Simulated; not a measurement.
# SnNSc3, a composed functional: a self-consistent calculation at fixed positions

Program: an electronic-structure code (development build), plane waves with its own PAW datasets. The cell is a known structure type with other elements put in, then strained and with its atoms displaced. It was generated, and needn't be a real material.

## Input

Lengths are in Å, energies in eV and positions fractional. Keys for the starting density, mixing and convergence are left out.

```yaml
crystal:
  lattice:
    - [4.35379, -2.0e-05, -0.000351]
    - [-2.0e-05, 4.354846, 0.000312]
    - [-0.000351, 0.000312, 4.353236]
  atoms:
    - { symbol: Sn, position: [0.992881, 0.012006, 0.012392] }
    - { symbol: "N", position: [0.485656, 0.459126, 0.481275] }
    - { symbol: Sc, position: [0.474024, 0.540332, 0.991114] }
    - { symbol: Sc, position: [0.981147, 0.527823, 0.482469] }
    - { symbol: Sc, position: [0.545433, 0.986146, 0.501226] }
kpoints:
  mp_grid: { grid: [4, 4, 4], shift: [0.5, 0.5, 0.5] }
magnetization:
  spin_polarized: false
scf:
  occupations: { method: fermi_dirac }
  lower_state_search: "off"
hamiltonian:
  pseudopotentials: { kind: paw }
  xc:
    exchange: { pbe: { weight: 1.0, kappa: 0.936, mu: 0.2599 } }
    correlation: { pbe: { weight: 1.0, beta: 0.0785 } }
basis:
  ecutwfc: 420
```

## Result

- Free energy: -12888.0078 eV per cell, -2577.6016 eV per atom (its zero depends on the PAW datasets)
- Energy extrapolated to zero smearing: -12887.9578 eV per cell
- Valence electrons: 52
- k-points at the start of the run: 32
- Spin: not polarised

Electrons near each atom are the smooth valence density's integral over a sphere (radii in Å: Sn 1.40, N 1.02, Sc 1.40). The spheres may overlap, only waves up to 11 Å⁻¹ are summed, and the values aren't ionic charges.

| Atom | Electrons |
|---|---|
| Sn 1 | 12.52 |
| N 2 | 4.98 |
| Sc 3 | 9.86 |
| Sc 4 | 9.89 |
| Sc 5 | 9.94 |

Long-wave Fourier components of the smooth valence density, as its integral over the cell times exp(-iG·r), in electrons:

| h k l | d, Å | Re | Im |
|---|---|---|---|
| 0 1 0 | 4.355 | -1.38 | 2.36 |
| 1 0 0 | 4.354 | -1.45 | 2.07 |
| 0 0 1 | 4.353 | -1.82 | -1.72 |
| 0 1 1 | 3.079 | 5.22 | 0.39 |
| 1 -1 0 | 3.079 | 5.50 | 3.53 |
| 1 1 0 | 3.079 | 5.30 | 2.04 |
| 1 0 -1 | 3.079 | 5.15 | -1.62 |
| 0 1 -1 | 3.079 | 5.47 | 0.06 |
| 1 0 1 | 3.078 | 5.40 | -4.32 |
| 1 -1 -1 | 2.514 | 19.2 | 3.15 |
| 1 1 -1 | 2.514 | 19.9 | -3.06 |
| 1 1 1 | 2.514 | 20.2 | -3.08 |
| 1 -1 1 | 2.514 | 18.6 | 3.01 |
| 0 2 0 | 2.177 | 20.7 | -2.68 |

This state isn't known to be the ground state.
